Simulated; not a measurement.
# C3H6F2, B3LYP: a self-consistent calculation at fixed positions

Program: an electronic-structure code (development build), plane waves with its own PAW datasets. The system is an isolated atom, molecule or cluster in a periodic box.

## Input

Lengths are in Å, energies in eV and positions fractional. Keys for the starting density, mixing and convergence are left out.

```yaml
crystal:
  lattice:
    - [14.600725, 0.0, 0.0]
    - [0.0, 14.345617, 0.0]
    - [0.0, 0.0, 13.861559]
  atoms:
    - { symbol: C, position: [0.58392562, 0.534441116, 0.473785536] }
    - { symbol: C, position: [0.498794838, 0.547220766, 0.534658311] }
    - { symbol: C, position: [0.441262375, 0.459625473, 0.519718511] }
    - { symbol: H, position: [0.622693474, 0.600571386, 0.483493871] }
    - { symbol: H, position: [0.620906483, 0.475181047, 0.501469224] }
    - { symbol: H, position: [0.572143462, 0.525188182, 0.39742634] }
    - { symbol: F, position: [0.450070077, 0.615983837, 0.49601745] }
    - { symbol: H, position: [0.507316035, 0.55569931, 0.60257366] }
    - { symbol: H, position: [0.428466028, 0.441345235, 0.44661786] }
    - { symbol: H, position: [0.377306526, 0.463677845, 0.551712234] }
    - { symbol: F, position: [0.486796073, 0.384016163, 0.554588735] }
kpoints:
  mp_grid: { grid: [1, 1, 1], shift: [0, 0, 0] }
magnetization:
  spin_polarized: false
scf:
  occupations: { method: fermi_dirac }
hamiltonian:
  pseudopotentials: { kind: paw }
  xc: b3lyp
basis:
  ecutwfc: 420
```

## Result

- Free energy: -2474.0992 eV per cell, -224.9181 eV per atom (its zero depends on the PAW datasets)
- Valence electrons: 32
- k-points at the start of the run: 1
- Spin: not polarised

Electrons near each atom are the smooth valence density's integral over a sphere (radii in Å: C 1.06, H 0.66, F 0.96). The spheres may overlap, only waves up to 11 Å⁻¹ are summed, and the values aren't ionic charges.

| Atom | Electrons |
|---|---|
| C 1 | 4.68 |
| C 2 | 5.26 |
| C 3 | 5.05 |
| H 4 | 0.86 |
| H 5 | 0.89 |
| H 6 | 0.89 |
| F 7 | 6.91 |
| H 8 | 1.09 |
| H 9 | 0.93 |
| H 10 | 0.97 |
| F 11 | 6.87 |

Long-wave Fourier components of the smooth valence density, as its integral over the cell times exp(-iG·r), in electrons:

| h k l | d, Å | Re | Im |
|---|---|---|---|
| 1 0 0 | 14.601 | -29.3 | -1.47 |
| 0 1 0 | 14.346 | -27.1 | 1.33 |
| 0 0 1 | 13.862 | -30.3 | 2.73 |
| 1 1 0 | 10.233 | 24.3 | -0.13 |
| 1 -1 0 | 10.233 | 25.0 | 1.85 |
| 1 0 1 | 10.053 | 28.7 | -1.29 |
| 1 0 -1 | 10.053 | 26.7 | 4.26 |
| 0 1 1 | 9.968 | 27.3 | -3.58 |
| 0 1 -1 | 9.968 | 24.0 | 0.62 |
| 1 1 1 | 8.233 | -25.5 | 2.34 |
| 1 1 -1 | 8.233 | -20.6 | -1.82 |
| 1 -1 1 | 8.233 | -22.9 | 0.19 |
| 1 -1 -1 | 8.233 | -24.2 | -4.24 |
| 2 0 0 | 7.300 | 22.3 | 3.38 |

This state isn't known to be the ground state.
